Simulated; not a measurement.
# Br6Au2, PBEsol: a self-consistent calculation at fixed positions

Program: an electronic-structure code (development build), plane waves with its own PAW datasets. The cell is a slab in vacuum. It was generated, and needn't be a real material.

## Input

Lengths are in Å, energies in eV and positions fractional. Keys for the starting density, mixing and convergence are left out.

```yaml
crystal:
  lattice:
    - [6.000437, 0.0, 0.0]
    - [0.41091, 6.135892, 0.0]
    - [0.0, 0.0, 16.757435]
  atoms:
    - { symbol: Br, position: [0.076838, 0.50061, 0.117574] }
    - { symbol: Br, position: [0.768396, 0.024749, 0.229045] }
    - { symbol: Br, position: [0.984866, 0.477214, 0.321143] }
    - { symbol: Br, position: [0.271634, 0.030415, 0.237159] }
    - { symbol: Br, position: [0.453816, 0.770841, 0.038822] }
    - { symbol: Br, position: [0.519344, 0.208241, 0.015765] }
    - { symbol: Au, position: [0.0126, 0.021959, 0.068898] }
    - { symbol: Au, position: [0.540719, 0.499033, 0.230579] }
kpoints:
  mp_grid: { grid: [3, 3, 1], shift: [0.5, 0.5, 0.0] }
magnetization:
  spin_polarized: false
scf:
  occupations: { method: fermi_dirac }
  lower_state_search: "off"
hamiltonian:
  pseudopotentials: { kind: paw }
  xc: pbesol
basis:
  ecutwfc: 420
```

## Result

- Free energy: -42427.7812 eV per cell, -5303.4727 eV per atom (its zero depends on the PAW datasets)
- Energy extrapolated to zero smearing: -42427.6426 eV per cell
- Valence electrons: 80
- k-points at the start of the run: 5
- Spin: not polarised

Electrons near each atom are the smooth valence density's integral over a sphere (radii in Å: Br 1.40, Au 1.40). The spheres may overlap, only waves up to 11 Å⁻¹ are summed, and the values aren't ionic charges.

| Atom | Electrons |
|---|---|
| Br 1 | 5.81 |
| Br 2 | 5.78 |
| Br 3 | 5.81 |
| Br 4 | 5.78 |
| Br 5 | 5.79 |
| Br 6 | 5.81 |
| Au 7 | 17.44 |
| Au 8 | 17.41 |

Long-wave Fourier components of the smooth valence density, as its integral over the cell times exp(-iG·r), in electrons:

| h k l | d, Å | Re | Im |
|---|---|---|---|
| 0 0 1 | 16.757 | 36.0 | -52.9 |
| 0 0 2 | 8.379 | -9.57 | -25.8 |
| 0 1 0 | 6.136 | 1.82 | -5.00 |
| 1 0 0 | 5.987 | 0.10 | -0.07 |
| 0 1 1 | 5.762 | 11.5 | 5.15 |
| 0 1 -1 | 5.762 | 17.1 | -9.04 |
| 1 0 1 | 5.638 | 5.71 | -0.78 |
| 1 0 -1 | 5.638 | 1.71 | -5.89 |
| 0 0 3 | 5.586 | 6.24 | 1.38 |
| 0 1 2 | 4.950 | 20.1 | -9.12 |
| 0 1 -2 | 4.950 | 20.2 | 9.95 |
| 1 0 2 | 4.871 | 10.3 | -11.2 |
| 1 0 -2 | 4.871 | 15.8 | -0.14 |
| 1 1 0 | 4.436 | 20.3 | -5.77 |

This state isn't known to be the ground state.
